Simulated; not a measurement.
# S8Zn2In4, r2SCAN: a self-consistent calculation at fixed positions

Program: an electronic-structure code (development build), plane waves with its own PAW datasets. The cell matches entry 7221365 of the Crystallography Open Database, at 0.970 times its volume per atom.

## Input

Lengths are in Å, energies in eV and positions fractional. Keys for the starting density, mixing and convergence are left out.

```yaml
crystal:
  lattice:
    - [0.0, 5.24210466, 5.24210466]
    - [5.24210466, 0.0, 5.24210466]
    - [5.24210466, 5.24210466, 0.0]
  atoms:
    - { symbol: S, position: [0.383, 0.383, 0.383] }
    - { symbol: S, position: [0.399, 0.867, 0.867] }
    - { symbol: S, position: [0.383, 0.383, 0.851] }
    - { symbol: S, position: [0.867, 0.399, 0.867] }
    - { symbol: S, position: [0.851, 0.383, 0.383] }
    - { symbol: S, position: [0.867, 0.867, 0.867] }
    - { symbol: S, position: [0.383, 0.851, 0.383] }
    - { symbol: S, position: [0.867, 0.867, 0.399] }
    - { symbol: Zn, position: [0.5, 0.5, 0.5] }
    - { symbol: Zn, position: [0.75, 0.75, 0.75] }
    - { symbol: In, position: [0.125, 0.125, 0.125] }
    - { symbol: In, position: [0.625, 0.125, 0.125] }
    - { symbol: In, position: [0.125, 0.125, 0.625] }
    - { symbol: In, position: [0.125, 0.625, 0.125] }
kpoints:
  mp_grid: { grid: [3, 3, 3], shift: [0.0, 0.0, 0.0] }
magnetization:
  spin_polarized: false
scf:
  occupations: { method: cold, width: 0.0224 }
  lower_state_search: "off"
hamiltonian:
  pseudopotentials: { kind: paw }
  xc: r2scan
basis:
  ecutwfc: 500
```

## Result

- Free energy: -36353.3923 eV per cell, -2596.6709 eV per atom (its zero depends on the PAW datasets)
- Energy extrapolated to zero smearing: -36353.3923 eV per cell
- Valence electrons: 124
- k-points at the start of the run: 4
- Spin: not polarised

Electrons near each atom are the smooth valence density's integral over a sphere (radii in Å: S 1.32, Zn 1.40, In 1.40). The spheres may overlap, only waves up to 11 Å⁻¹ are summed, and the values aren't ionic charges.

| Atom | Electrons |
|---|---|
| S 1 | 5.45 |
| S 2 | 5.45 |
| S 3 | 5.45 |
| S 4 | 5.45 |
| S 5 | 5.45 |
| S 6 | 5.45 |
| S 7 | 5.45 |
| S 8 | 5.45 |
| Zn 9 | 12.19 |
| Zn 10 | 12.19 |
| In 11 | 11.27 |
| In 12 | 11.27 |
| In 13 | 11.27 |
| In 14 | 11.27 |

Long-wave Fourier components of the smooth valence density, as its integral over the cell times exp(-iG·r), in electrons:

| h k l | d, Å | Re | Im |
|---|---|---|---|
| 0 0 1 | 6.053 | 2.66 | -2.66 |
| 0 1 0 | 6.053 | 2.66 | -2.66 |
| 1 0 0 | 6.053 | 2.66 | -2.66 |
| 1 1 1 | 6.053 | 2.66 | 2.66 |
| 0 1 -1 | 3.707 | 18.6 | 0.00 |
| 1 0 -1 | 3.707 | 18.6 | 0.00 |
| 1 1 2 | 3.707 | 18.6 | 0.00 |
| 1 2 1 | 3.707 | 18.6 | 0.00 |
| 1 -1 0 | 3.707 | 18.6 | 0.00 |
| 2 1 1 | 3.707 | 18.6 | 0.00 |
| 0 1 2 | 3.161 | -20.1 | -20.1 |
| 0 2 1 | 3.161 | -20.1 | -20.1 |
| 1 0 2 | 3.161 | -20.1 | -20.1 |
| 1 2 2 | 3.161 | -20.1 | 20.1 |

This state isn't known to be the ground state.
